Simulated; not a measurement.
# Ga2Ge4Li2Al3Y3Ni, r2SCAN: a self-consistent calculation at fixed positions

Program: an electronic-structure code (development build), plane waves with its own PAW datasets. The cell is a stack of two films. It was generated, and needn't be a real material.

## Input

Lengths are in Å, energies in eV and positions fractional. Keys for the starting density, mixing and convergence are left out.

```yaml
crystal:
  lattice:
    - [4.354991, 0.068297, -0.040845]
    - [0.11256, 6.59871, 0.071489]
    - [-0.104227, 0.110688, 10.8167]
  atoms:
    - { symbol: Ga, position: [0.601011, 0.272633, 0.292941] }
    - { symbol: Ga, position: [0.677827, 0.797177, 0.04668] }
    - { symbol: Ge, position: [0.6378, 0.675046, 0.277602] }
    - { symbol: Ge, position: [0.630126, 0.160583, 0.062117] }
    - { symbol: Li, position: [0.134661, 0.485665, 0.137393] }
    - { symbol: Li, position: [0.086807, 0.964741, 0.18141] }
    - { symbol: Al, position: [0.604646, 0.070071, 0.75032] }
    - { symbol: Al, position: [0.605798, 0.532468, 0.441349] }
    - { symbol: Al, position: [0.662352, 0.406461, 0.894798] }
    - { symbol: "Y", position: [0.110978, 0.852079, 0.571451] }
    - { symbol: "Y", position: [0.073967, 0.335946, 0.657765] }
    - { symbol: "Y", position: [0.087517, 0.771301, 0.903023] }
    - { symbol: Ge, position: [0.59156, 0.639033, 0.713827] }
    - { symbol: Ge, position: [0.647229, 0.17351, 0.512496] }
    - { symbol: Ni, position: [0.156923, 0.180277, 0.886482] }
kpoints:
  mp_grid: { grid: [4, 3, 2], shift: [0.0, 0.0, 0.0] }
magnetization:
  spin_polarized: false
scf:
  occupations: { method: fermi_dirac }
  lower_state_search: "off"
hamiltonian:
  pseudopotentials: { kind: paw }
  xc: r2scan
basis:
  ecutwfc: 500
```

## Result

- Free energy: -44248.9160 eV per cell, -2949.9277 eV per atom (its zero depends on the PAW datasets)
- Energy extrapolated to zero smearing: -44248.7999 eV per cell
- Valence electrons: 148
- k-points at the start of the run: 14
- Spin: not polarised

Electrons near each atom are the smooth valence density's integral over a sphere (radii in Å: Ga 1.40, Ge 1.40, Li 1.40, Al 1.40, Y 1.40, Ni 1.38). The spheres may overlap, only waves up to 11 Å⁻¹ are summed, and the values aren't ionic charges.

| Atom | Electrons |
|---|---|
| Ga 1 | 12.09 |
| Ga 2 | 12.38 |
| Ge 3 | 13.16 |
| Ge 4 | 13.03 |
| Li 5 | 2.48 |
| Li 6 | 2.63 |
| Al 7 | 2.09 |
| Al 8 | 2.63 |
| Al 9 | 2.21 |
| Y 10 | 8.81 |
| Y 11 | 9.04 |
| Y 12 | 9.03 |
| Ge 13 | 13.12 |
| Ge 14 | 13.24 |
| Ni 15 | 17.58 |

Long-wave Fourier components of the smooth valence density, as its integral over the cell times exp(-iG·r), in electrons:

| h k l | d, Å | Re | Im |
|---|---|---|---|
| 0 0 1 | 10.813 | 11.8 | 9.04 |
| 0 1 0 | 6.595 | 7.60 | -9.51 |
| 0 1 1 | 5.685 | 11.6 | 4.52 |
| 0 1 -1 | 5.577 | 9.95 | 2.05 |
| 0 0 2 | 5.407 | 3.06 | -3.57 |
| 1 0 0 | 4.353 | -17.6 | 23.9 |
| 0 1 2 | 4.226 | 36.7 | -10.2 |
| 0 1 -2 | 4.138 | 16.9 | -9.93 |
| 1 0 -1 | 4.065 | -19.2 | -27.9 |
| 1 0 1 | 4.011 | 31.3 | 17.2 |
| 1 1 0 | 3.689 | 0.18 | -4.23 |
| 0 0 3 | 3.604 | 10.3 | 16.9 |
| 1 -1 0 | 3.579 | 13.6 | -4.55 |
| 1 1 -1 | 3.496 | -35.3 | 1.07 |

This state isn't known to be the ground state.
